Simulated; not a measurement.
# La3Mg3Tl3, r2SCAN: a self-consistent calculation at fixed positions

Program: an electronic-structure code (development build), plane waves with its own PAW datasets. The cell matches entry 7222792 of the Crystallography Open Database, at 1.002 times its volume per atom.

## Input

Lengths are in Å, energies in eV and positions fractional. Keys for the starting density, mixing and convergence are left out.

```yaml
crystal:
  lattice:
    - [7.816878, 0.0, 0.0]
    - [-3.908439, 6.769618, 0.0]
    - [0.0, 0.0, 4.780772]
  atoms:
    - { symbol: La, position: [0.42374, 0.0, 0.0] }
    - { symbol: La, position: [0.57626, 0.57626, 0.0] }
    - { symbol: La, position: [0.0, 0.42374, 0.0] }
    - { symbol: Mg, position: [0.7552, 0.0, 0.5] }
    - { symbol: Mg, position: [0.2448, 0.2448, 0.5] }
    - { symbol: Mg, position: [0.0, 0.7552, 0.5] }
    - { symbol: Tl, position: [0.0, 0.0, 0.0] }
    - { symbol: Tl, position: [0.6667, 0.3333, 0.5] }
    - { symbol: Tl, position: [0.3333, 0.6667, 0.5] }
kpoints:
  mp_grid: { grid: [3, 3, 4], shift: [0.0, 0.0, 0.5] }
magnetization:
  spin_polarized: false
scf:
  occupations: { method: fermi_dirac }
  lower_state_search: "off"
hamiltonian:
  pseudopotentials: { kind: paw }
  xc: r2scan
basis:
  ecutwfc: 500
```

## Result

- Free energy: -58953.3776 eV per cell, -6550.3753 eV per atom (its zero depends on the PAW datasets)
- Energy extrapolated to zero smearing: -58953.3451 eV per cell
- Valence electrons: 102
- k-points at the start of the run: 8
- Spin: not polarised

Electrons near each atom are the smooth valence density's integral over a sphere (radii in Å: La 1.40, Mg 1.40, Tl 1.40). The spheres may overlap, only waves up to 11 Å⁻¹ are summed, and the values aren't ionic charges.

| Atom | Electrons |
|---|---|
| La 1 | 8.16 |
| La 2 | 8.16 |
| La 3 | 8.16 |
| Mg 4 | 8.86 |
| Mg 5 | 8.86 |
| Mg 6 | 8.86 |
| Tl 7 | 11.45 |
| Tl 8 | 11.51 |
| Tl 9 | 11.51 |

Long-wave Fourier components of the smooth valence density, as its integral over the cell times exp(-iG·r), in electrons:

| h k l | d, Å | Re | Im |
|---|---|---|---|
| 0 1 0 | 6.770 | 2.90 | 0.00 |
| 1 0 0 | 6.770 | 2.90 | 0.00 |
| 1 -1 0 | 6.770 | 2.89 | 0.00 |
| 0 0 1 | 4.781 | -14.3 | 0.00 |
| 1 1 0 | 3.908 | 12.5 | 5.27 |
| 1 -2 0 | 3.908 | 12.5 | 5.27 |
| 2 -1 0 | 3.908 | 12.5 | -5.27 |
| 0 1 1 | 3.905 | 4.85 | 0.00 |
| 0 1 -1 | 3.905 | 4.85 | 0.00 |
| 1 0 1 | 3.905 | 4.85 | 0.00 |
| 1 0 -1 | 3.905 | 4.85 | 0.00 |
| 1 -1 1 | 3.905 | 4.86 | 0.00 |
| 1 -1 -1 | 3.905 | 4.86 | 0.00 |
| 0 2 0 | 3.385 | 2.67 | 0.00 |

This state isn't known to be the ground state.
